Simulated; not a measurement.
# Se2InLi, PBEsol: a self-consistent calculation at fixed positions

Program: an electronic-structure code (development build), plane waves with its own PAW datasets. The cell is a known structure type with other elements put in, at an estimated volume. It was generated, and needn't be a real material.

## Input

Lengths are in Å, energies in eV and positions fractional. Keys for the starting density, mixing and convergence are left out.

```yaml
crystal:
  lattice:
    - [4.487868, 0.0, 0.0]
    - [-2.243934, 3.886608, 0.0]
    - [0.0, 0.0, 7.106877]
  atoms:
    - { symbol: Se, position: [0.6667, 0.3333, 0.1275] }
    - { symbol: Se, position: [0.3333, 0.6667, 0.6173] }
    - { symbol: In, position: [0.3333, 0.6667, 0.0] }
    - { symbol: Li, position: [0.0, 0.0, 0.4004] }
kpoints:
  mp_grid: { grid: [5, 5, 3], shift: [0.0, 0.0, 0.0] }
magnetization:
  spin_polarized: false
scf:
  occupations: { method: methfessel_paxton, width: 0.1314 }
  lower_state_search: "off"
hamiltonian:
  pseudopotentials: { kind: paw }
  xc: pbesol
basis:
  ecutwfc: 420
```

## Result

- Free energy: -16578.4540 eV per cell, -4144.6135 eV per atom (its zero depends on the PAW datasets)
- Energy extrapolated to zero smearing: -16578.4533 eV per cell
- Valence electrons: 48
- k-points at the start of the run: 24
- Spin: not polarised

Electrons near each atom are the smooth valence density's integral over a sphere (radii in Å: Se 1.40, In 1.40, Li 1.40). The spheres may overlap, only waves up to 11 Å⁻¹ are summed, and the values aren't ionic charges.

| Atom | Electrons |
|---|---|
| Se 1 | 14.96 |
| Se 2 | 14.82 |
| In 3 | 11.32 |
| Li 4 | 2.29 |

Long-wave Fourier components of the smooth valence density, as the integral over the cell of the density times exp(-iG·r), in electrons:

| h k l | d, Å | Re | Im |
|---|---|---|---|
| 0 0 1 | 7.107 | 8.54 | -1.95 |
| 0 1 0 | 3.887 | -15.1 | 7.75 |
| 1 0 0 | 3.887 | -15.1 | -7.75 |
| 1 -1 0 | 3.887 | -15.1 | 7.75 |
| 0 0 2 | 3.553 | 9.94 | -22.2 |
| 0 1 1 | 3.410 | -19.6 | -8.19 |
| 0 1 -1 | 3.410 | 8.68 | -6.60 |
| 1 0 1 | 3.410 | 8.68 | 6.60 |
| 1 0 -1 | 3.410 | -19.6 | 8.19 |
| 1 -1 1 | 3.410 | -19.6 | -8.19 |
| 1 -1 -1 | 3.410 | 8.67 | -6.60 |
| 0 1 2 | 2.623 | -3.15 | 18.2 |
| 0 1 -2 | 2.623 | -3.08 | -4.58 |
| 1 0 2 | 2.623 | -3.08 | 4.58 |

This state isn't known to be the ground state.
